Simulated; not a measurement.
# Rb2ZnN2, a composed functional: a self-consistent calculation at fixed positions

Program: an electronic-structure code (development build), plane waves with its own PAW datasets. The cell is a known structure type with other elements put in, at an estimated volume. It was generated, and needn't be a real material.

## Input

Lengths are in Å, energies in eV and positions fractional. Keys for the starting density, mixing and convergence are left out.

```yaml
crystal:
  lattice:
    - [0.0, 4.31695, 0.0]
    - [4.31695, 0.0, 0.0]
    - [2.158475, 2.158475, -6.786823]
  atoms:
    - { symbol: Rb, position: [0.3443, 0.3443, 0.3114] }
    - { symbol: Rb, position: [0.6557, 0.6557, 0.6886] }
    - { symbol: Zn, position: [0.0, 0.0, 0.0] }
    - { symbol: "N", position: [0.1411, 0.1411, 0.7178] }
    - { symbol: "N", position: [0.8589, 0.8589, 0.2822] }
kpoints:
  mp_grid: { grid: [5, 5, 3], shift: [0.0, 0.0, 0.0] }
magnetization:
  spin_polarized: false
scf:
  occupations: { method: fermi_dirac }
  lower_state_search: "off"
hamiltonian:
  pseudopotentials: { kind: paw }
  xc: { exchange: { pbe: 0.29, rpw86: 0.71 }, correlation: pbe }
basis:
  ecutwfc: 420
```

## Result

- Free energy: -10698.0720 eV per cell, -2139.6144 eV per atom (its zero depends on the PAW datasets)
- Energy extrapolated to zero smearing: -10697.9738 eV per cell
- Valence electrons: 40
- k-points at the start of the run: 24
- Spin: not polarised

Electrons near each atom are the smooth valence density's integral over a sphere (radii in Å: Rb 1.40, Zn 1.40, N 1.02). The spheres may overlap, only waves up to 11 Å⁻¹ are summed, and the values aren't ionic charges.

| Atom | Electrons |
|---|---|
| Rb 1 | 7.50 |
| Rb 2 | 7.50 |
| Zn 3 | 11.61 |
| N 4 | 4.50 |
| N 5 | 4.50 |

Long-wave Fourier components of the smooth valence density, as its integral over the cell times exp(-iG·r), in electrons:

| h k l | d, Å | Re | Im |
|---|---|---|---|
| 0 0 1 | 6.787 | 3.37 | 0.00 |
| 0 1 0 | 4.114 | 8.61 | 0.00 |
| 0 1 1 | 4.114 | 8.61 | 0.00 |
| 1 0 0 | 4.114 | 8.61 | 0.00 |
| 1 0 1 | 4.114 | 8.61 | 0.00 |
| 0 0 2 | 3.393 | -5.09 | 0.00 |
| 0 1 2 | 3.123 | 10.9 | 0.00 |
| 0 1 -1 | 3.123 | 10.9 | 0.00 |
| 1 0 2 | 3.123 | 10.9 | 0.00 |
| 1 0 -1 | 3.123 | 10.9 | 0.00 |
| 1 1 1 | 3.053 | 23.9 | 0.00 |
| 1 -1 0 | 3.053 | 23.9 | 0.00 |
| 1 1 0 | 2.784 | 3.89 | 0.00 |
| 1 1 2 | 2.784 | 3.89 | 0.00 |

This state isn't known to be the ground state.
